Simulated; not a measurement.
# Pt4Al8As3, PBE: a self-consistent calculation at fixed positions

Program: an electronic-structure code (development build), plane waves with its own PAW datasets. The cell is a known structure type with other elements put in, then strained and with its atoms displaced. It was generated, and needn't be a real material.

## Input

Lengths are in Å, energies in eV and positions fractional. Keys for the starting density, mixing and convergence are left out.

```yaml
crystal:
  lattice:
    - [3.688662, -0.006553, 0.027504]
    - [-1.850006, 3.135505, -0.013026]
    - [0.161018, -2.083359, 20.413679]
  atoms:
    - { symbol: Pt, position: [0.102046, 0.200647, 0.29914] }
    - { symbol: Pt, position: [0.909733, 0.802341, 0.703086] }
    - { symbol: Al, position: [0.150399, 0.297192, 0.449741] }
    - { symbol: Al, position: [0.846458, 0.686243, 0.548766] }
    - { symbol: Pt, position: [0.715046, 0.442055, 0.162512] }
    - { symbol: Pt, position: [0.280931, 0.561245, 0.834722] }
    - { symbol: Al, position: [0.770399, 0.550541, 0.328483] }
    - { symbol: Al, position: [0.206196, 0.439287, 0.670336] }
    - { symbol: As, position: [0.819175, 0.61998, 0.435353] }
    - { symbol: As, position: [0.183371, 0.369301, 0.565712] }
    - { symbol: Al, position: [0.691624, 0.379453, 0.053303] }
    - { symbol: Al, position: [0.298955, 0.619174, 0.941638] }
    - { symbol: Al, position: [0.05477, 0.145063, 0.191672] }
    - { symbol: Al, position: [0.918426, 0.870089, 0.806578] }
    - { symbol: As, position: [0.00225, 0.995337, 0.000513] }
kpoints:
  mp_grid: { grid: [6, 6, 1], shift: [0.5, 0.0, 0.5] }
magnetization:
  spin_polarized: false
scf:
  occupations: { method: fermi_dirac }
  lower_state_search: "off"
hamiltonian:
  pseudopotentials: { kind: paw }
  xc: pbe
basis:
  ecutwfc: 420
```

## Result

- Free energy: -68951.3996 eV per cell, -4596.7600 eV per atom (its zero depends on the PAW datasets)
- Energy extrapolated to zero smearing: -68951.3336 eV per cell
- Valence electrons: 141
- k-points at the start of the run: 18
- Spin: not polarised

Electrons near each atom are the smooth valence density's integral over a sphere (radii in Å: Pt 1.40, Al 1.40, As 1.40). The spheres may overlap, only waves up to 11 Å⁻¹ are summed, and the values aren't ionic charges.

| Atom | Electrons |
|---|---|
| Pt 1 | 17.61 |
| Pt 2 | 17.63 |
| Al 3 | 3.29 |
| Al 4 | 3.29 |
| Pt 5 | 17.56 |
| Pt 6 | 17.60 |
| Al 7 | 3.61 |
| Al 8 | 3.60 |
| As 9 | 15.18 |
| As 10 | 15.17 |
| Al 11 | 2.75 |
| Al 12 | 2.72 |
| Al 13 | 3.72 |
| Al 14 | 3.96 |
| As 15 | 14.73 |

Long-wave Fourier components of the smooth valence density, as its integral over the cell times exp(-iG·r), in electrons:

| h k l | d, Å | Re | Im |
|---|---|---|---|
| 0 0 1 | 20.412 | -5.43 | 0.34 |
| 0 0 2 | 10.206 | -9.05 | -0.01 |
| 0 0 3 | 6.804 | -2.38 | -1.38 |
| 0 0 4 | 5.103 | 5.54 | -0.99 |
| 0 0 5 | 4.082 | 7.30 | 1.06 |
| 0 0 6 | 3.402 | 25.1 | 1.09 |
| 1 -1 0 | 3.177 | 34.0 | -1.26 |
| 1 0 0 | 3.171 | 35.2 | -0.87 |
| 1 -1 1 | 3.171 | -19.3 | -0.70 |
| 1 0 -1 | 3.152 | -21.3 | -0.35 |
| 0 1 -1 | 3.128 | 34.3 | 0.62 |
| 0 1 0 | 3.116 | -19.8 | -0.14 |
| 1 0 1 | 3.116 | 8.68 | 1.01 |
| 1 -1 -1 | 3.109 | 9.96 | 0.20 |

This state isn't known to be the ground state.
